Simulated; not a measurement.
# Pd2Ca, PBE: a self-consistent calculation at fixed positions

Program: an electronic-structure code (development build), plane waves with its own PAW datasets. The cell matches entry 1542006 of the Crystallography Open Database, at 1.004 times its volume per atom.

## Input

Lengths are in Å, energies in eV and positions fractional. Keys for the starting density, mixing and convergence are left out.

```yaml
crystal:
  lattice:
    - [0.0, 4.152982, 0.0]
    - [4.152982, 0.0, 0.0]
    - [2.076491, 2.076491, -4.834964]
  atoms:
    - { symbol: Pd, position: [0.75, 0.25, 0.5] }
    - { symbol: Pd, position: [0.25, 0.75, 0.5] }
    - { symbol: Ca, position: [0.0, 0.0, 0.0] }
kpoints:
  mp_grid: { grid: [5, 5, 4], shift: [0.0, 0.0, 0.5] }
magnetization:
  spin_polarized: false
scf:
  occupations: { method: fermi_dirac }
  lower_state_search: "off"
hamiltonian:
  pseudopotentials: { kind: paw }
  xc: pbe
basis:
  ecutwfc: 420
```

## Result

- Free energy: -15763.1754 eV per cell, -5254.3918 eV per atom (its zero depends on the PAW datasets)
- Energy extrapolated to zero smearing: -15763.1498 eV per cell
- Valence electrons: 46
- k-points at the start of the run: 30
- Spin: not polarised

Electrons near each atom are the smooth valence density's integral over a sphere (radii in Å: Pd 1.40, Ca 1.40). The spheres may overlap, only waves up to 11 Å⁻¹ are summed, and the values aren't ionic charges.

| Atom | Electrons |
|---|---|
| Pd 1 | 17.06 |
| Pd 2 | 17.06 |
| Ca 3 | 8.34 |

Long-wave Fourier components of the smooth valence density, as its integral over the cell times exp(-iG·r), in electrons:

| h k l | d, Å | Re | Im |
|---|---|---|---|
| 0 0 1 | 4.835 | -22.8 | 0.00 |
| 0 1 0 | 3.816 | 6.60 | 0.00 |
| 0 1 1 | 3.816 | 6.60 | 0.00 |
| 1 0 0 | 3.816 | 6.60 | 0.00 |
| 1 0 1 | 3.816 | 6.60 | 0.00 |
| 1 1 1 | 2.937 | -17.3 | 0.00 |
| 1 -1 0 | 2.937 | -17.3 | 0.00 |
| 0 1 2 | 2.546 | 4.79 | 0.00 |
| 0 1 -1 | 2.546 | 4.79 | 0.00 |
| 1 0 2 | 2.546 | 4.79 | 0.00 |
| 1 0 -1 | 2.546 | 4.79 | 0.00 |
| 1 1 0 | 2.510 | 24.6 | 0.00 |
| 1 1 2 | 2.510 | 24.6 | 0.00 |
| 1 -1 1 | 2.510 | 24.6 | 0.00 |

This state isn't known to be the ground state.
